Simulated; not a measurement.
# O4Al2Rb2, a composed functional: a self-consistent calculation at fixed positions

Program: an electronic-structure code (development build), plane waves with its own PAW datasets. The cell is a known structure type with other elements put in, at an estimated volume. It was generated, and needn't be a real material.

## Input

Lengths are in Å, energies in eV and positions fractional. Keys for the starting density, mixing and convergence are left out.

```yaml
crystal:
  lattice:
    - [0.0, 3.940427, 3.940427]
    - [3.940427, 0.0, 3.940427]
    - [3.940427, 3.940427, 0.0]
  atoms:
    - { symbol: O, position: [0.125, 0.125, 0.125] }
    - { symbol: O, position: [0.625, 0.125, 0.125] }
    - { symbol: O, position: [0.125, 0.125, 0.625] }
    - { symbol: O, position: [0.125, 0.625, 0.125] }
    - { symbol: Al, position: [0.0, 0.0, 0.0] }
    - { symbol: Al, position: [0.25, 0.25, 0.25] }
    - { symbol: Rb, position: [0.5, 0.5, 0.5] }
    - { symbol: Rb, position: [0.75, 0.75, 0.75] }
kpoints:
  mp_grid: { grid: [4, 4, 4], shift: [0.0, 0.0, 0.0] }
magnetization:
  spin_polarized: false
scf:
  occupations: { method: fermi_dirac }
  lower_state_search: "off"
hamiltonian:
  pseudopotentials: { kind: paw }
  xc: { exchange: r2scan, correlation: pbe }
basis:
  ecutwfc: 500
```

## Result

- Free energy: -9922.3402 eV per cell, -1240.2925 eV per atom (its zero depends on the PAW datasets)
- Energy extrapolated to zero smearing: -9922.3402 eV per cell
- Valence electrons: 48
- k-points at the start of the run: 8
- Spin: not polarised

Electrons near each atom are the smooth valence density's integral over a sphere (radii in Å: O 0.95, Al 1.40, Rb 1.40). The spheres may overlap, only waves up to 11 Å⁻¹ are summed, and the values aren't ionic charges.

| Atom | Electrons |
|---|---|
| O 1 | 5.92 |
| O 2 | 5.92 |
| O 3 | 5.92 |
| O 4 | 5.92 |
| Al 5 | 5.21 |
| Al 6 | 5.21 |
| Rb 7 | 7.48 |
| Rb 8 | 7.48 |

Long-wave Fourier components of the smooth valence density, as its integral over the cell times exp(-iG·r), in electrons:

| h k l | d, Å | Re | Im |
|---|---|---|---|
| 1 1 1 | 4.550 | 3.06 | 3.06 |
| 0 1 0 | 4.550 | 3.06 | -3.06 |
| 1 0 0 | 4.550 | 3.06 | -3.06 |
| 0 0 1 | 4.550 | 3.06 | -3.06 |
| 1 2 1 | 2.786 | 8.05 | 0.00 |
| 2 1 1 | 2.786 | 8.05 | 0.00 |
| 0 1 -1 | 2.786 | 8.05 | 0.00 |
| 1 0 -1 | 2.786 | 8.05 | 0.00 |
| 1 1 2 | 2.786 | 8.05 | 0.00 |
| 1 -1 0 | 2.786 | 8.05 | 0.00 |
| 0 2 1 | 2.376 | -8.20 | -8.20 |
| 1 2 2 | 2.376 | -8.20 | 8.20 |
| 2 0 1 | 2.376 | -8.20 | -8.20 |
| 2 1 2 | 2.376 | -8.20 | 8.20 |

This state isn't known to be the ground state.
